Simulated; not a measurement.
# Y8S8, a composed functional: a self-consistent calculation at fixed positions

Program: an electronic-structure code (development build), plane waves with its own PAW datasets. The cell is a slab in vacuum. It was generated, and needn't be a real material.

## Input

Lengths are in Å, energies in eV and positions fractional. Keys for the starting density, mixing and convergence are left out.

```yaml
crystal:
  lattice:
    - [3.975993, 0.0, 0.0]
    - [1.990759, 3.4281, 0.0]
    - [0.0, 0.0, 41.50830707]
  atoms:
    - { symbol: "Y", position: [0.620501, 0.539092, 0.20477829] }
    - { symbol: "Y", position: [0.927215, 0.894206, 0.28424075] }
    - { symbol: "Y", position: [0.299145, 0.238318, 0.35784882] }
    - { symbol: "Y", position: [0.5741, 0.566864, 0.43985899] }
    - { symbol: "Y", position: [0.975792, 0.87194, 0.51744745] }
    - { symbol: "Y", position: [0.289539, 0.187655, 0.59724536] }
    - { symbol: "Y", position: [0.603467, 0.629327, 0.66927271] }
    - { symbol: "Y", position: [0.978619, 0.890547, 0.75048642] }
    - { symbol: S, position: [0.250093, 0.292271, 0.2484988] }
    - { symbol: S, position: [0.582819, 0.534381, 0.32149689] }
    - { symbol: S, position: [0.003856, 0.902776, 0.40019195] }
    - { symbol: S, position: [0.248202, 0.220692, 0.47508652] }
    - { symbol: S, position: [0.679773, 0.555344, 0.55716697] }
    - { symbol: S, position: [0.871109, 0.920915, 0.63079846] }
    - { symbol: S, position: [0.2154, 0.210834, 0.7119747] }
    - { symbol: S, position: [0.528502, 0.619424, 0.79522171] }
kpoints:
  mp_grid: { grid: [5, 5, 1], shift: [0.0, 0.5, 0.0] }
magnetization:
  spin_polarized: false
scf:
  occupations: { method: fermi_dirac }
  lower_state_search: "off"
hamiltonian:
  pseudopotentials: { kind: paw }
  xc: { exchange: r2scan, correlation: pbesol }
efield:
  axis: 3
  dipole_correction: true
  amplitude: 0.08
basis:
  ecutwfc: 500
```

## Result

- Free energy: -38233.0627 eV per cell, -2389.5664 eV per atom (its zero depends on the PAW datasets)
- Energy extrapolated to zero smearing: -38232.9363 eV per cell
- Valence electrons: 136
- k-points at the start of the run: 13
- Spin: not polarised

Electrons near each atom are the smooth valence density's integral over a sphere (radii in Å: Y 1.40, S 1.32). The spheres may overlap, only waves up to 11 Å⁻¹ are summed, and the values aren't ionic charges.

| Atom | Electrons |
|---|---|
| Y 1 | 8.68 |
| Y 2 | 8.96 |
| Y 3 | 8.92 |
| Y 4 | 8.93 |
| Y 5 | 8.86 |
| Y 6 | 9.01 |
| Y 7 | 8.94 |
| Y 8 | 8.82 |
| S 9 | 5.54 |
| S 10 | 5.61 |
| S 11 | 5.52 |
| S 12 | 5.55 |
| S 13 | 5.53 |
| S 14 | 5.66 |
| S 15 | 5.56 |
| S 16 | 5.15 |

Long-wave Fourier components of the smooth valence density, as its integral over the cell times exp(-iG·r), in electrons:

| h k l | d, Å | Re | Im |
|---|---|---|---|
| 0 0 1 | 41.508 | -64.0 | -3.56 |
| 0 0 2 | 20.754 | -23.9 | -2.25 |
| 0 0 3 | 13.836 | 9.73 | 3.15 |
| 0 0 4 | 10.377 | 14.4 | 1.50 |
| 0 0 5 | 8.302 | 4.81 | -0.61 |
| 0 0 6 | 6.918 | -5.71 | 1.73 |
| 0 0 7 | 5.930 | -7.59 | -6.21 |
| 0 0 8 | 5.189 | -0.77 | 0.97 |
| 0 0 9 | 4.612 | 4.90 | 5.22 |
| 0 0 10 | 4.151 | 2.05 | 0.93 |
| 0 0 11 | 3.773 | 2.40 | -1.51 |
| 0 0 12 | 3.459 | -2.59 | -13.9 |
| 1 1 0 | 3.441 | 4.93 | -4.60 |
| 1 0 0 | 3.438 | -1.46 | 0.81 |

This state isn't known to be the ground state.
